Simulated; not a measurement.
# Au8K4, PBE: a self-consistent calculation at fixed positions

Program: an electronic-structure code (development build), plane waves with its own PAW datasets. The cell matches entry 2018869 of the Crystallography Open Database, at 0.983 times its volume per atom.

## Input

Lengths are in Å, energies in eV and positions fractional. Keys for the starting density, mixing and convergence are left out.

```yaml
crystal:
  lattice:
    - [2.795453, 4.841866, 0.0]
    - [-2.795453, 4.841866, 0.0]
    - [0.0, 0.0, 9.735117]
  atoms:
    - { symbol: Au, position: [0.167, 0.167, 0.25] }
    - { symbol: Au, position: [0.833, 0.334, 0.75] }
    - { symbol: Au, position: [0.666, 0.167, 0.25] }
    - { symbol: Au, position: [0.833, 0.833, 0.75] }
    - { symbol: Au, position: [0.167, 0.666, 0.25] }
    - { symbol: Au, position: [0.334, 0.833, 0.75] }
    - { symbol: Au, position: [0.0, 0.0, 0.0] }
    - { symbol: Au, position: [0.0, 0.0, 0.5] }
    - { symbol: K, position: [0.3333, 0.3334, 0.939] }
    - { symbol: K, position: [0.6666, 0.6667, 0.439] }
    - { symbol: K, position: [0.3333, 0.3334, 0.561] }
    - { symbol: K, position: [0.6667, 0.6667, 0.061] }
kpoints:
  mp_grid: { grid: [4, 4, 2], shift: [0.0, 0.0, 0.0] }
magnetization:
  spin_polarized: false
scf:
  occupations: { method: fermi_dirac }
  lower_state_search: "off"
hamiltonian:
  pseudopotentials: { kind: paw }
  xc: pbe
basis:
  ecutwfc: 420
```

## Result

- Free energy: -111349.3815 eV per cell, -9279.1151 eV per atom (its zero depends on the PAW datasets)
- Energy extrapolated to zero smearing: -111349.3414 eV per cell
- Valence electrons: 188
- k-points at the start of the run: 14
- Spin: not polarised

Electrons near each atom are the smooth valence density's integral over a sphere (radii in Å: Au 1.40, K 1.40). The spheres may overlap, only waves up to 11 Å⁻¹ are summed, and the values aren't ionic charges.

| Atom | Electrons |
|---|---|
| Au 1 | 17.85 |
| Au 2 | 17.85 |
| Au 3 | 17.85 |
| Au 4 | 17.85 |
| Au 5 | 17.85 |
| Au 6 | 17.85 |
| Au 7 | 17.83 |
| Au 8 | 17.83 |
| K 9 | 7.91 |
| K 10 | 7.91 |
| K 11 | 7.91 |
| K 12 | 7.91 |

Long-wave Fourier components of the smooth valence density, as its integral over the cell times exp(-iG·r), in electrons:

| h k l | d, Å | Re | Im |
|---|---|---|---|
| 0 0 2 | 4.868 | -42.8 | 0.00 |
| 0 1 0 | 4.842 | 32.9 | 0.00 |
| 1 0 0 | 4.842 | 32.9 | 0.00 |
| 1 1 0 | 4.842 | 32.9 | 0.00 |
| 0 1 1 | 4.335 | -17.6 | 0.00 |
| 0 1 -1 | 4.335 | 17.6 | 0.00 |
| 1 0 1 | 4.335 | -17.6 | 0.00 |
| 1 0 -1 | 4.335 | 17.6 | 0.00 |
| 1 1 1 | 4.335 | 17.6 | 0.00 |
| 1 1 -1 | 4.335 | -17.6 | 0.00 |
| 0 1 2 | 3.433 | 5.26 | 0.00 |
| 0 1 -2 | 3.433 | 5.26 | 0.00 |
| 1 0 2 | 3.433 | 5.26 | 0.00 |
| 1 0 -2 | 3.433 | 5.26 | 0.00 |

This state isn't known to be the ground state.
